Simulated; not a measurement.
# Na2Sb2O6V, r2SCAN: a self-consistent calculation at fixed positions

Program: an electronic-structure code (development build), plane waves with its own PAW datasets. The cell is a crystal's, with a point defect. It was generated, and needn't be a real material.

## Input

Lengths are in Å, energies in eV and positions fractional. Keys for the starting density, mixing and convergence are left out.

```yaml
crystal:
  lattice:
    - [2.618746, 4.654643, -0.083264]
    - [-2.512378, 4.593231, 0.032179]
    - [-0.15111, -3.112169, 5.463143]
  atoms:
    - { symbol: Na, position: [0.638119, 0.630187, 0.926557] }
    - { symbol: Na, position: [0.337282, 0.372166, 0.066953] }
    - { symbol: Sb, position: [0.805788, 0.853129, 0.508513] }
    - { symbol: Sb, position: [0.116655, 0.168326, 0.466435] }
    - { symbol: O, position: [0.796941, 0.06845, 0.301482] }
    - { symbol: O, position: [0.405804, 0.823843, 0.29419] }
    - { symbol: O, position: [0.071632, 0.449353, 0.317952] }
    - { symbol: O, position: [0.186739, 0.928567, 0.704326] }
    - { symbol: O, position: [0.520975, 0.184758, 0.696346] }
    - { symbol: O, position: [0.966229, 0.533086, 0.705945] }
    - { symbol: V, position: [0.978738, 0.0193, 0.977753] }
kpoints:
  mp_grid: { grid: [4, 4, 4], shift: [0.0, 0.0, 0.5] }
magnetization:
  spin_polarized: false
scf:
  occupations: { method: fermi_dirac }
  lower_state_search: "off"
hamiltonian:
  pseudopotentials: { kind: paw }
  xc: r2scan
total_charge: -1
basis:
  ecutwfc: 500
```

## Result

- Free energy: -22285.8821 eV per cell, -2025.9893 eV per atom (its zero depends on the PAW datasets)
- Energy extrapolated to zero smearing: -22285.7838 eV per cell
- Valence electrons: 98
- k-points at the start of the run: 32
- Spin: not polarised

Electrons near each atom are the smooth valence density's integral over a sphere (radii in Å: Na 1.40, Sb 1.40, O 0.95, V 1.40). The spheres may overlap, only waves up to 11 Å⁻¹ are summed, and the values aren't ionic charges.

| Atom | Electrons |
|---|---|
| Na 1 | 8.49 |
| Na 2 | 8.54 |
| Sb 3 | 14.15 |
| Sb 4 | 14.73 |
| O 5 | 5.97 |
| O 6 | 5.89 |
| O 7 | 5.86 |
| O 8 | 5.83 |
| O 9 | 5.89 |
| O 10 | 5.88 |
| V 11 | 12.40 |

Long-wave Fourier components of the smooth valence density, as its integral over the cell times exp(-iG·r), in electrons:

| h k l | d, Å | Re | Im |
|---|---|---|---|
| 0 0 1 | 5.442 | -9.20 | 0.29 |
| 1 1 -1 | 4.460 | 16.6 | 0.34 |
| 0 1 0 | 4.321 | 15.8 | -2.57 |
| 1 0 0 | 4.315 | 17.4 | 0.41 |
| 1 0 -1 | 4.035 | -6.24 | -1.24 |
| 1 1 0 | 4.005 | -4.47 | -0.47 |
| 0 1 -1 | 3.848 | -6.84 | 0.13 |
| 1 1 -2 | 3.075 | -13.3 | -2.91 |
| 0 1 1 | 3.055 | -14.3 | -0.16 |
| 1 0 1 | 2.968 | -13.2 | -1.36 |
| 0 0 2 | 2.721 | 10.8 | 5.77 |
| 1 0 -2 | 2.705 | 15.1 | 0.22 |
| 2 1 -1 | 2.669 | 22.5 | 3.55 |
| 1 1 1 | 2.654 | 14.6 | 0.32 |

This state isn't known to be the ground state.
